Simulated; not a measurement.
# Rh4Ge4, PBE: a self-consistent calculation at fixed positions

Program: an electronic-structure code (development build), plane waves with its own PAW datasets. The cell is a slab in vacuum. It was generated, and needn't be a real material.

## Input

Lengths are in Å, energies in eV and positions fractional. Keys for the starting density, mixing and convergence are left out.

```yaml
crystal:
  lattice:
    - [5.871226, 0.0, 0.0]
    - [0.294162, 6.29637, 0.0]
    - [0.0, 0.0, 15.409249]
  atoms:
    - { symbol: Rh, position: [0.022257, 0.806153, 0.162613] }
    - { symbol: Rh, position: [0.020014, 0.194513, 0.059358] }
    - { symbol: Rh, position: [0.477729, 0.303511, 0.045153] }
    - { symbol: Rh, position: [0.53294, 0.732617, 0.161697] }
    - { symbol: Ge, position: [0.211162, 0.429109, 0.148937] }
    - { symbol: Ge, position: [0.802044, 0.581644, 0.051367] }
    - { symbol: Ge, position: [0.327817, 0.919621, 0.061835] }
    - { symbol: Ge, position: [0.695633, 0.078118, 0.145681] }
kpoints:
  mp_grid: { grid: [3, 3, 1], shift: [0.0, 0.0, 0.0] }
magnetization:
  spin_polarized: false
scf:
  occupations: { method: fermi_dirac }
  lower_state_search: "off"
hamiltonian:
  pseudopotentials: { kind: paw }
  xc: pbe
basis:
  ecutwfc: 420
```

## Result

- Free energy: -42788.9463 eV per cell, -5348.6183 eV per atom (its zero depends on the PAW datasets)
- Energy extrapolated to zero smearing: -42788.8596 eV per cell
- Valence electrons: 124
- k-points at the start of the run: 5
- Spin: not polarised

Electrons near each atom are the smooth valence density's integral over a sphere (radii in Å: Rh 1.40, Ge 1.40). The spheres may overlap, only waves up to 11 Å⁻¹ are summed, and the values aren't ionic charges.

| Atom | Electrons |
|---|---|
| Rh 1 | 16.21 |
| Rh 2 | 16.30 |
| Rh 3 | 16.26 |
| Rh 4 | 16.33 |
| Ge 5 | 13.02 |
| Ge 6 | 12.75 |
| Ge 7 | 13.15 |
| Ge 8 | 13.06 |

Long-wave Fourier components of the smooth valence density, as its integral over the cell times exp(-iG·r), in electrons:

| h k l | d, Å | Re | Im |
|---|---|---|---|
| 0 0 1 | 15.409 | 91.3 | -70.6 |
| 0 0 2 | 7.705 | 23.2 | -89.3 |
| 0 1 0 | 6.296 | 3.60 | 1.65 |
| 1 0 0 | 5.865 | -2.73 | -2.56 |
| 0 1 1 | 5.829 | 12.5 | -10.7 |
| 0 1 -1 | 5.829 | -9.08 | -3.02 |
| 1 0 1 | 5.481 | -3.95 | -1.84 |
| 1 0 -1 | 5.481 | -1.38 | -2.55 |
| 0 0 3 | 5.136 | -23.9 | -55.9 |
| 0 1 2 | 4.875 | 3.13 | -26.3 |
| 0 1 -2 | 4.875 | -7.74 | -16.9 |
| 1 0 2 | 4.667 | -4.61 | -0.63 |
| 1 0 -2 | 4.667 | -0.27 | -1.93 |
| 1 1 0 | 4.395 | -3.32 | -0.43 |

This state isn't known to be the ground state.
